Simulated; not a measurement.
# Te4Ni2Sc12, r2SCAN: a self-consistent calculation at fixed positions

Program: an electronic-structure code (development build), plane waves with its own PAW datasets. The cell is a slab in vacuum. It was generated, and needn't be a real material.

## Input

Lengths are in Å, energies in eV and positions fractional. Keys for the starting density, mixing and convergence are left out.

```yaml
crystal:
  lattice:
    - [3.961234, 0.0, 0.0]
    - [0.24957, -7.523887, 0.0]
    - [0.0, 0.0, 28.98384518]
  atoms:
    - { symbol: Te, position: [0.980826, 0.508035, 0.3040336] }
    - { symbol: Te, position: [0.937729, 0.05339, 0.54845627] }
    - { symbol: Te, position: [0.968575, 0.072512, 0.3833075] }
    - { symbol: Te, position: [0.96399, 0.507967, 0.618674] }
    - { symbol: Ni, position: [0.456278, 0.586517, 0.45694934] }
    - { symbol: Ni, position: [0.418865, 0.015819, 0.70673318] }
    - { symbol: Sc, position: [0.532221, 0.722453, 0.36681549] }
    - { symbol: Sc, position: [0.472226, 0.150509, 0.60936056] }
    - { symbol: Sc, position: [0.502352, 0.259885, 0.32771853] }
    - { symbol: Sc, position: [0.499317, 0.745462, 0.55706454] }
    - { symbol: Sc, position: [0.498085, 0.119251, 0.46898888] }
    - { symbol: Sc, position: [0.475525, 0.656958, 0.70544968] }
    - { symbol: Sc, position: [0.977058, 0.940508, 0.29326682] }
    - { symbol: Sc, position: [0.991643, 0.435412, 0.52593159] }
    - { symbol: Sc, position: [0.987947, 0.44974, 0.40740951] }
    - { symbol: Sc, position: [0.000358, 0.886105, 0.64474605] }
    - { symbol: Sc, position: [0.019332, 0.780987, 0.46534333] }
    - { symbol: Sc, position: [0.943714, 0.234117, 0.70156478] }
kpoints:
  mp_grid: { grid: [5, 3, 1], shift: [0.0, 0.5, 0.0] }
magnetization:
  spin_polarized: false
scf:
  occupations: { method: cold, width: 0.0577 }
  lower_state_search: "off"
hamiltonian:
  pseudopotentials: { kind: paw }
  xc: r2scan
efield:
  axis: 3
  dipole_correction: true
basis:
  ecutwfc: 500
```

## Result

- Free energy: -65362.1011 eV per cell, -3631.2278 eV per atom (its zero depends on the PAW datasets)
- Energy extrapolated to zero smearing: -65362.0996 eV per cell
- Valence electrons: 232
- k-points at the start of the run: 8
- Spin: not polarised

Electrons near each atom are the smooth valence density's integral over a sphere (radii in Å: Te 1.40, Ni 1.38, Sc 1.40). The spheres may overlap, only waves up to 11 Å⁻¹ are summed, and the values aren't ionic charges.

| Atom | Electrons |
|---|---|
| Te 1 | 14.26 |
| Te 2 | 14.36 |
| Te 3 | 14.29 |
| Te 4 | 14.22 |
| Ni 5 | 17.72 |
| Ni 6 | 17.50 |
| Sc 7 | 9.41 |
| Sc 8 | 9.59 |
| Sc 9 | 9.57 |
| Sc 10 | 9.44 |
| Sc 11 | 9.36 |
| Sc 12 | 9.28 |
| Sc 13 | 9.36 |
| Sc 14 | 9.47 |
| Sc 15 | 9.57 |
| Sc 16 | 9.57 |
| Sc 17 | 9.68 |
| Sc 18 | 9.40 |

Long-wave Fourier components of the smooth valence density, as its integral over the cell times exp(-iG·r), in electrons:

| h k l | d, Å | Re | Im |
|---|---|---|---|
| 0 0 1 | 28.984 | -154 | 5.73 |
| 0 0 2 | 14.492 | 11.0 | 1.17 |
| 0 0 3 | 9.661 | 49.6 | -11.3 |
| 0 1 0 | 7.524 | 6.14 | 3.66 |
| 0 1 1 | 7.282 | 2.60 | 14.5 |
| 0 1 -1 | 7.282 | 0.62 | -25.2 |
| 0 0 4 | 7.246 | -7.47 | 8.40 |
| 0 1 2 | 6.678 | -14.3 | -7.30 |
| 0 1 -2 | 6.678 | -11.7 | 24.3 |
| 0 1 3 | 5.936 | 14.3 | -11.4 |
| 0 1 -3 | 5.936 | 7.17 | -7.58 |
| 0 0 5 | 5.797 | -33.9 | 2.74 |
| 0 1 4 | 5.219 | -7.57 | 10.2 |
| 0 1 -4 | 5.219 | 11.1 | 2.73 |

This state isn't known to be the ground state.
